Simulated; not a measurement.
# F4Cu4O4H4, PBE: a self-consistent calculation at fixed positions

Program: an electronic-structure code (development build), plane waves with its own PAW datasets. The cell is strained, with displaced atoms. It was generated, and needn't be a real material.

## Input

Lengths are in Å, energies in eV and positions fractional. Keys for the starting density, mixing and convergence are left out.

```yaml
crystal:
  lattice:
    - [5.384766, 0.027291, 0.040699]
    - [0.032826, 6.2485, -0.016797]
    - [-1.969723, -0.022479, 4.602529]
  atoms:
    - { symbol: F, position: [0.377214, 0.389775, 0.736053] }
    - { symbol: F, position: [0.125663, 0.88281, 0.256628] }
    - { symbol: F, position: [0.620476, 0.615028, 0.254062] }
    - { symbol: F, position: [0.877381, 0.115032, 0.737961] }
    - { symbol: Cu, position: [0.252961, 0.12121, 0.9949] }
    - { symbol: Cu, position: [0.247223, 0.626004, 0.012689] }
    - { symbol: Cu, position: [0.739605, 0.878129, 0.007934] }
    - { symbol: Cu, position: [0.753771, 0.376253, 0.986663] }
    - { symbol: O, position: [0.164366, 0.36411, 0.176766] }
    - { symbol: O, position: [0.336151, 0.869684, 0.818349] }
    - { symbol: O, position: [0.839288, 0.638165, 0.821737] }
    - { symbol: O, position: [0.665529, 0.133472, 0.177558] }
    - { symbol: H, position: [0.200866, 0.372071, 0.381424] }
    - { symbol: H, position: [0.29037, 0.874551, 0.613899] }
    - { symbol: H, position: [0.782466, 0.630291, 0.612061] }
    - { symbol: H, position: [0.709889, 0.122662, 0.387682] }
kpoints:
  mp_grid: { grid: [4, 3, 4], shift: [0.0, 0.0, 0.5] }
magnetization:
  spin_polarized: false
scf:
  occupations: { method: fermi_dirac }
  lower_state_search: "off"
hamiltonian:
  pseudopotentials: { kind: paw }
  xc: pbe
basis:
  ecutwfc: 420
```

## Result

- Free energy: -32063.2728 eV per cell, -2003.9546 eV per atom (its zero depends on the PAW datasets)
- Energy extrapolated to zero smearing: -32063.1213 eV per cell
- Valence electrons: 132
- k-points at the start of the run: 24
- Spin: not polarised

Electrons near each atom are the smooth valence density's integral over a sphere (radii in Å: F 0.96, Cu 1.40, O 0.95, H 0.66). The spheres may overlap, only waves up to 11 Å⁻¹ are summed, and the values aren't ionic charges.

| Atom | Electrons |
|---|---|
| F 1 | 6.70 |
| F 2 | 6.70 |
| F 3 | 6.71 |
| F 4 | 6.70 |
| Cu 5 | 19.03 |
| Cu 6 | 18.97 |
| Cu 7 | 19.03 |
| Cu 8 | 18.92 |
| O 9 | 5.87 |
| O 10 | 5.88 |
| O 11 | 5.86 |
| O 12 | 5.85 |
| H 13 | 1.06 |
| H 14 | 1.08 |
| H 15 | 1.04 |
| H 16 | 1.01 |

Long-wave Fourier components of the smooth valence density, as its integral over the cell times exp(-iG·r), in electrons:

| h k l | d, Å | Re | Im |
|---|---|---|---|
| 0 1 0 | 6.248 | 0.62 | 0.43 |
| 1 0 0 | 4.966 | -0.73 | -0.21 |
| 0 0 1 | 4.617 | 72.0 | -0.18 |
| 1 0 -1 | 4.314 | 0.77 | -0.09 |
| 1 1 0 | 3.902 | 4.95 | -0.74 |
| 1 -1 0 | 3.874 | 3.80 | 0.60 |
| 0 1 -1 | 3.723 | -3.41 | 0.58 |
| 0 1 1 | 3.704 | 4.41 | 0.26 |
| 1 1 -1 | 3.569 | -5.72 | -1.16 |
| 1 -1 -1 | 3.531 | -6.48 | 0.22 |
| 0 2 0 | 3.124 | 2.09 | 0.02 |
| 1 0 1 | 2.873 | -1.71 | 0.25 |
| 2 0 -1 | 2.657 | -22.3 | -1.99 |
| 1 2 0 | 2.653 | -25.5 | -0.68 |

This state isn't known to be the ground state.
